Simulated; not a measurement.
# Cs2Cr2Cl6, PBE +U: a self-consistent calculation at fixed positions

Program: an electronic-structure code (development build), plane waves with its own PAW datasets. The cell is strained, with displaced atoms. It was generated, and needn't be a real material.

## Input

Lengths are in Å, energies in eV and positions fractional. Keys for the starting density, mixing and convergence are left out.

```yaml
crystal:
  lattice:
    - [3.748063, 6.458692, -0.054021]
    - [-3.670858, 6.414118, 0.019817]
    - [-0.063336, -0.016939, 6.361536]
  symmetry: { detect: false, time_reversal: true }
  atoms:
    - { symbol: Cs, position: [0.338287, 0.320168, 0.749269] }
    - { symbol: Cs, position: [0.668237, 0.665316, 0.251213] }
    - { symbol: Cr, position: [0.989425, 0.013771, 0.978628], spin: 3.0 }
    - { symbol: Cr, position: [0.998839, 0.013605, 0.506933], spin: 3.0 }
    - { symbol: Cl, position: [0.161911, 0.674737, 0.266605] }
    - { symbol: Cl, position: [0.317384, 0.847341, 0.77724] }
    - { symbol: Cl, position: [0.174415, 0.15377, 0.263677] }
    - { symbol: Cl, position: [0.827597, 0.319867, 0.799601] }
    - { symbol: Cl, position: [0.695598, 0.14997, 0.28249] }
    - { symbol: Cl, position: [0.815702, 0.851778, 0.762376] }
kpoints:
  mp_grid: { grid: [3, 3, 3], shift: [0.0, 0.5, 0.5] }
magnetization:
  spin_polarized: true
  magnetic_field: -23.04
scf:
  occupations: { method: fermi_dirac }
  lower_state_search: standard
hamiltonian:
  pseudopotentials: { kind: paw }
  xc: pbe
  hubbard:
    projectors: all-electron-ortho-atomic
    sites: [{ species: Cr, l: d, u_eff: 5.95 }]
basis:
  ecutwfc: 420
```

## Result

- Free energy: -24584.1069 eV per cell, -2458.4107 eV per atom (its zero depends on the PAW datasets)
- Energy extrapolated to zero smearing: -24584.1069 eV per cell
- Valence electrons: 88
- k-points at the start of the run: 14
- Spin: collinear
- Total spin moment of the cell: about 0.0 μB

Electrons near each atom are the smooth valence density's integral over a sphere (radii in Å: Cs 1.40, Cr 1.40, Cl 1.28). The spheres may overlap, only waves up to 11 Å⁻¹ are summed, and the values aren't ionic charges. The spin moments are the program's own, from other spheres that don't overlap.

| Atom | Electrons | Spin moment, μB |
|---|---|---|
| Cs 1 | 6.68 | 0.00 |
| Cs 2 | 6.68 | 0.00 |
| Cr 3 | 12.90 | 3.35 |
| Cr 4 | 12.75 | -3.49 |
| Cl 5 | 6.20 | -0.02 |
| Cl 6 | 6.23 | 0.02 |
| Cl 7 | 6.22 | 0.01 |
| Cl 8 | 6.30 | -0.02 |
| Cl 9 | 6.25 | 0.03 |
| Cl 10 | 6.22 | 0.01 |

Long-wave Fourier components of the smooth valence density, as its integral over the cell times exp(-iG·r), in electrons:

| h k l | d, Å | Re | Im |
|---|---|---|---|
| 1 0 0 | 6.460 | 24.7 | 1.55 |
| 1 1 0 | 6.436 | 25.2 | -1.29 |
| 0 1 0 | 6.394 | 27.3 | -2.53 |
| 0 0 1 | 6.361 | 0.80 | 1.90 |
| 1 0 -1 | 4.578 | 0.10 | 0.82 |
| 0 1 1 | 4.543 | 1.20 | 3.17 |
| 1 1 -1 | 4.536 | 1.57 | -3.68 |
| 1 1 1 | 4.512 | -0.49 | -0.35 |
| 1 0 1 | 4.488 | 0.56 | 2.20 |
| 0 1 -1 | 4.477 | -2.40 | -2.51 |
| 2 1 0 | 3.733 | 20.3 | 0.79 |
| 1 -1 0 | 3.709 | 20.2 | 2.77 |
| 1 2 0 | 3.695 | 20.0 | -3.04 |
| 2 1 -1 | 3.240 | -0.41 | -0.43 |

This state isn't known to be the ground state.
